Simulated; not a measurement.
# O6Cr, r2SCAN50: a self-consistent calculation at fixed positions

Program: an electronic-structure code (development build), plane waves with its own PAW datasets. The system is an isolated atom, molecule or cluster in a periodic box.

## Input

Lengths are in Å, energies in eV and positions fractional. Keys for the starting density, mixing and convergence are left out.

```yaml
crystal:
  lattice:
    - [12.337087, 0.0, 0.0]
    - [0.0, 12.337087, 0.0]
    - [0.0, 0.0, 12.337087]
  atoms:
    - { symbol: O, position: [0.5, 0.5, 0.652112639] }
    - { symbol: Cr, position: [0.5, 0.5, 0.5] }
    - { symbol: O, position: [0.5, 0.5, 0.347887361] }
    - { symbol: O, position: [0.409878342, 0.3795179, 0.5] }
    - { symbol: O, position: [0.6204821, 0.409878342, 0.5] }
    - { symbol: O, position: [0.590121658, 0.6204821, 0.5] }
    - { symbol: O, position: [0.3795179, 0.590121658, 0.5] }
kpoints:
  mp_grid: { grid: [1, 1, 1], shift: [0, 0, 0] }
magnetization:
  spin_polarized: false
scf:
  occupations: { method: fermi_dirac, width: 0.0559 }
hamiltonian:
  pseudopotentials: { kind: paw }
  xc: r2scan50
basis:
  ecutwfc: 500
```

## Result

- Free energy: -6750.2253 eV per cell, -964.3179 eV per atom (its zero depends on the PAW datasets)
- Valence electrons: 50
- k-points at the start of the run: 1
- Spin: not polarised

Electrons near each atom are the smooth valence density's integral over a sphere (radii in Å: O 0.95, Cr 1.40). The spheres may overlap, only waves up to 11 Å⁻¹ are summed, and the values aren't ionic charges.

| Atom | Electrons |
|---|---|
| O 1 | 5.26 |
| Cr 2 | 15.05 |
| O 3 | 5.26 |
| O 4 | 5.28 |
| O 5 | 5.28 |
| O 6 | 5.28 |
| O 7 | 5.28 |

Long-wave Fourier components of the smooth valence density, as its integral over the cell times exp(-iG·r), in electrons:

| h k l | d, Å | Re | Im |
|---|---|---|---|
| 0 0 1 | 12.337 | -43.8 | 0.00 |
| 0 1 0 | 12.337 | -43.7 | 0.00 |
| 1 0 0 | 12.337 | -43.7 | 0.00 |
| 0 1 1 | 8.724 | 37.7 | 0.00 |
| 0 1 -1 | 8.724 | 37.7 | 0.00 |
| 1 0 1 | 8.724 | 37.7 | 0.00 |
| 1 0 -1 | 8.724 | 37.7 | 0.00 |
| 1 1 0 | 8.724 | 38.6 | 0.00 |
| 1 -1 0 | 8.724 | 38.6 | 0.00 |
| 1 1 1 | 7.123 | -32.9 | 0.00 |
| 1 1 -1 | 7.123 | -32.9 | 0.00 |
| 1 -1 1 | 7.123 | -32.9 | 0.00 |
| 1 -1 -1 | 7.123 | -32.9 | 0.00 |
| 0 0 2 | 6.168 | 30.6 | 0.00 |

This state isn't known to be the ground state.
